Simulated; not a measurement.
# CrS2Li, PBE with spin-orbit coupling: a self-consistent calculation at fixed positions

Program: an electronic-structure code (development build), plane waves with its own PAW datasets. The cell is strained, with displaced atoms. It was generated, and needn't be a real material.

## Input

Lengths are in Å, energies in eV and positions fractional. Keys for the starting density, mixing and convergence are left out.

```yaml
crystal:
  lattice:
    - [1.752489, 3.091834, 0.069213]
    - [-1.759334, 3.095786, 0.023663]
    - [0.079344, 0.093404, 6.153326]
  atoms:
    - { symbol: Cr, position: [0.047833, 0.997538, 0.01695], spin: 3, spin_axis: [0.49301, 0.8698, 0.01947] }
    - { symbol: S, position: [0.272482, 0.367406, 0.228252] }
    - { symbol: S, position: [0.662678, 0.62973, 0.778425] }
    - { symbol: Li, position: [0.975348, 0.991876, 0.49064] }
kpoints:
  mp_grid: { grid: [6, 6, 3], shift: [0.5, 0.5, 0.5] }
magnetization:
  noncollinear: true
  spin_orbit: true
scf:
  occupations: { method: gaussian, width: 0.034 }
hamiltonian:
  pseudopotentials: { kind: paw_fr }
  xc: pbe
basis:
  ecutwfc: 420
```

## Result

- Free energy: -5390.3319 eV per cell, -1347.5830 eV per atom (its zero depends on the PAW datasets)
- Energy extrapolated to zero smearing: -5390.3319 eV per cell
- Valence electrons: 29
- k-points at the start of the run: 108
- Spin: spinor wavefunctions
- Total spin moment of the cell: about (1.5, 2.6, 0.1) μB

Electrons near each atom are the smooth valence density's integral over a sphere (radii in Å: Cr 1.40, S 1.32, Li 1.40). The spheres may overlap, only waves up to 11 Å⁻¹ are summed, and the values aren't ionic charges. The spin moments are the program's own, under a smooth weight round each atom that overlaps its neighbours', so an atom can show some of a neighbour's spin and they needn't add up to the total.

| Atom | Electrons | Spin moment (x, y, z), μB |
|---|---|---|
| Cr 1 | 13.35 | 1.29, 2.28, 0.05 |
| S 2 | 5.46 | 0.03, 0.04, 0.00 |
| S 3 | 5.36 | 0.01, 0.02, 0.00 |
| Li 4 | 2.67 | 0.01, 0.01, 0.00 |

Long-wave Fourier components of the smooth valence density, as the integral over the cell of the density times exp(-iG·r), in electrons:

| h k l | d, Å | Re | Im |
|---|---|---|---|
| 0 0 1 | 6.150 | 11.4 | -1.48 |
| 1 1 0 | 3.093 | 8.43 | -2.83 |
| 0 0 2 | 3.075 | 5.83 | -1.56 |
| 0 1 0 | 3.057 | 7.56 | 0.20 |
| 1 0 0 | 3.050 | 9.03 | -2.89 |
| 1 1 1 | 2.797 | 10.2 | -3.18 |
| 1 0 1 | 2.774 | 1.97 | -4.76 |
| 0 1 -1 | 2.746 | 9.72 | 1.17 |
| 1 1 -1 | 2.730 | 2.82 | -2.84 |
| 0 1 1 | 2.729 | 3.32 | -0.94 |
| 1 0 -1 | 2.692 | 10.4 | -1.01 |
| 1 1 2 | 2.214 | 9.66 | -2.76 |
| 1 0 2 | 2.207 | 7.91 | -3.21 |
| 0 1 -2 | 2.176 | 10.5 | 1.64 |

This state isn't known to be the ground state.
